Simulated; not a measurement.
# CaCN2, r2SCAN0: a self-consistent calculation at fixed positions

Program: an electronic-structure code (development build), plane waves with its own PAW datasets. The cell matches entry 1539973 of the Crystallography Open Database, at 1.008 times its volume per atom.

## Input

Lengths are in Å, energies in eV and positions fractional. Keys for the starting density, mixing and convergence are left out.

```yaml
crystal:
  lattice:
    - [0.0, -1.977065, 3.139416]
    - [1.283213, -1.504044, -3.139416]
    - [4.080174, 1.504044, 3.139416]
  atoms:
    - { symbol: Ca, position: [0.0, 0.0, 0.0] }
    - { symbol: C, position: [0.5, 0.5, 0.5] }
    - { symbol: "N", position: [0.585, 0.415, 0.245] }
    - { symbol: "N", position: [0.415, 0.585, 0.755] }
kpoints:
  mp_grid: { grid: [4, 4, 2], shift: [0, 0, 0] }
magnetization:
  spin_polarized: false
scf:
  occupations: { method: fermi_dirac }
hamiltonian:
  pseudopotentials: { kind: paw }
  xc: r2scan0
basis:
  ecutwfc: 500
```

## Result

The hybrid ran on the mesh above. Its free energy and density were then corrected to a 6×6×4 mesh, by adding the change that an r2SCAN run showed between the two meshes.

- Free energy: -2846.0066 eV per cell, -711.5017 eV per atom (its zero depends on the PAW datasets)
- Valence electrons: 24
- k-points at the start of the run: 14
- Spin: not polarised

Electrons near each atom are the smooth valence density's integral over a sphere (radii in Å: Ca 1.40, C 1.06, N 1.02). The spheres may overlap, only waves up to 11 Å⁻¹ are summed, and the values aren't ionic charges.

| Atom | Electrons |
|---|---|
| Ca 1 | 8.48 |
| C 2 | 5.04 |
| N 3 | 5.34 |
| N 4 | 5.34 |

Long-wave Fourier components of the smooth valence density, as its integral over the cell times exp(-iG·r), in electrons:

| h k l | d, Å | Re | Im |
|---|---|---|---|
| 0 0 1 | 4.917 | 4.91 | 0.00 |
| 1 -1 1 | 3.139 | -2.65 | 0.00 |
| 1 0 0 | 3.139 | -2.65 | 0.00 |
| 0 1 0 | 3.139 | -2.65 | 0.00 |
| 0 1 -1 | 2.946 | 10.9 | 0.00 |
| 1 0 1 | 2.946 | 10.9 | 0.00 |
| 1 -1 0 | 2.946 | 10.9 | 0.00 |
| 0 0 2 | 2.458 | 0.46 | 0.00 |
| 1 0 -1 | 2.422 | 3.15 | 0.00 |
| 1 -1 2 | 2.422 | 3.15 | 0.00 |
| 0 1 1 | 2.422 | 3.15 | 0.00 |
| 0 1 -2 | 2.173 | 7.11 | 0.00 |
| 1 0 2 | 2.173 | 7.11 | 0.00 |
| 1 -1 -1 | 2.173 | 7.10 | 0.00 |

This state isn't known to be the ground state.
